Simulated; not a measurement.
# Co8B2Ce2, PBE: a self-consistent calculation at fixed positions

Program: an electronic-structure code (development build), plane waves with its own PAW datasets. The cell matches entry 1511023 of the Crystallography Open Database, at 1.015 times its volume per atom.

## Input

Lengths are in Å, energies in eV and positions fractional. Keys for the starting density, mixing and convergence are left out.

```yaml
crystal:
  lattice:
    - [5.030086, 0.0, 0.0]
    - [-2.515043, 4.356185, 0.0]
    - [0.0, 0.0, 6.966744]
  atoms:
    - { symbol: Co, position: [0.3333, 0.6667, 0.0] }
    - { symbol: Co, position: [0.6666, 0.3333, 0.0] }
    - { symbol: B, position: [0.3333, 0.6667, 0.5] }
    - { symbol: B, position: [0.6666, 0.3333, 0.5] }
    - { symbol: Co, position: [0.5, 0.0, 0.287] }
    - { symbol: Co, position: [0.5, 0.5, 0.287] }
    - { symbol: Co, position: [0.0, 0.5, 0.287] }
    - { symbol: Co, position: [0.0, 0.5, 0.713] }
    - { symbol: Co, position: [0.5, 0.5, 0.713] }
    - { symbol: Co, position: [0.5, 0.0, 0.713] }
    - { symbol: Ce, position: [0.0, 0.0, 0.5] }
    - { symbol: Ce, position: [0.0, 0.0, 0.0] }
kpoints:
  mp_grid: { grid: [4, 4, 3], shift: [0.0, 0.0, 0.5] }
magnetization:
  spin_polarized: false
scf:
  occupations: { method: fermi_dirac }
  lower_state_search: "off"
hamiltonian:
  pseudopotentials: { kind: paw }
  xc: pbe
basis:
  ecutwfc: 420
```

## Result

- Free energy: -54475.8593 eV per cell, -4539.6549 eV per atom (its zero depends on the PAW datasets)
- Energy extrapolated to zero smearing: -54475.5558 eV per cell
- Valence electrons: 166
- k-points at the start of the run: 14
- Spin: not polarised

Electrons near each atom are the smooth valence density's integral over a sphere (radii in Å: Co 1.39, B 1.15, Ce 1.40). The spheres may overlap, only waves up to 11 Å⁻¹ are summed, and the values aren't ionic charges.

| Atom | Electrons |
|---|---|
| Co 1 | 16.78 |
| Co 2 | 16.78 |
| B 3 | 3.08 |
| B 4 | 3.08 |
| Co 5 | 17.12 |
| Co 6 | 17.12 |
| Co 7 | 17.12 |
| Co 8 | 17.12 |
| Co 9 | 17.12 |
| Co 10 | 17.12 |
| Ce 11 | 9.39 |
| Ce 12 | 9.40 |

Long-wave Fourier components of the smooth valence density, as its integral over the cell times exp(-iG·r), in electrons:

| h k l | d, Å | Re | Im |
|---|---|---|---|
| 0 0 1 | 6.967 | 4.66 | 0.00 |
| 0 1 0 | 4.356 | -31.1 | 0.00 |
| 1 0 0 | 4.356 | -31.1 | -0.01 |
| 1 -1 0 | 4.356 | -31.1 | -0.01 |
| 0 1 1 | 3.694 | -5.66 | 0.00 |
| 0 1 -1 | 3.694 | -5.66 | 0.00 |
| 1 0 1 | 3.694 | -5.66 | 0.00 |
| 1 0 -1 | 3.694 | -5.66 | 0.00 |
| 1 -1 1 | 3.694 | -5.66 | 0.00 |
| 1 -1 -1 | 3.694 | -5.66 | 0.00 |
| 0 0 2 | 3.483 | -30.5 | 0.00 |
| 0 1 2 | 2.720 | 15.8 | 0.00 |
| 0 1 -2 | 2.720 | 15.8 | 0.00 |
| 1 0 2 | 2.720 | 15.8 | 0.00 |

This state isn't known to be the ground state.
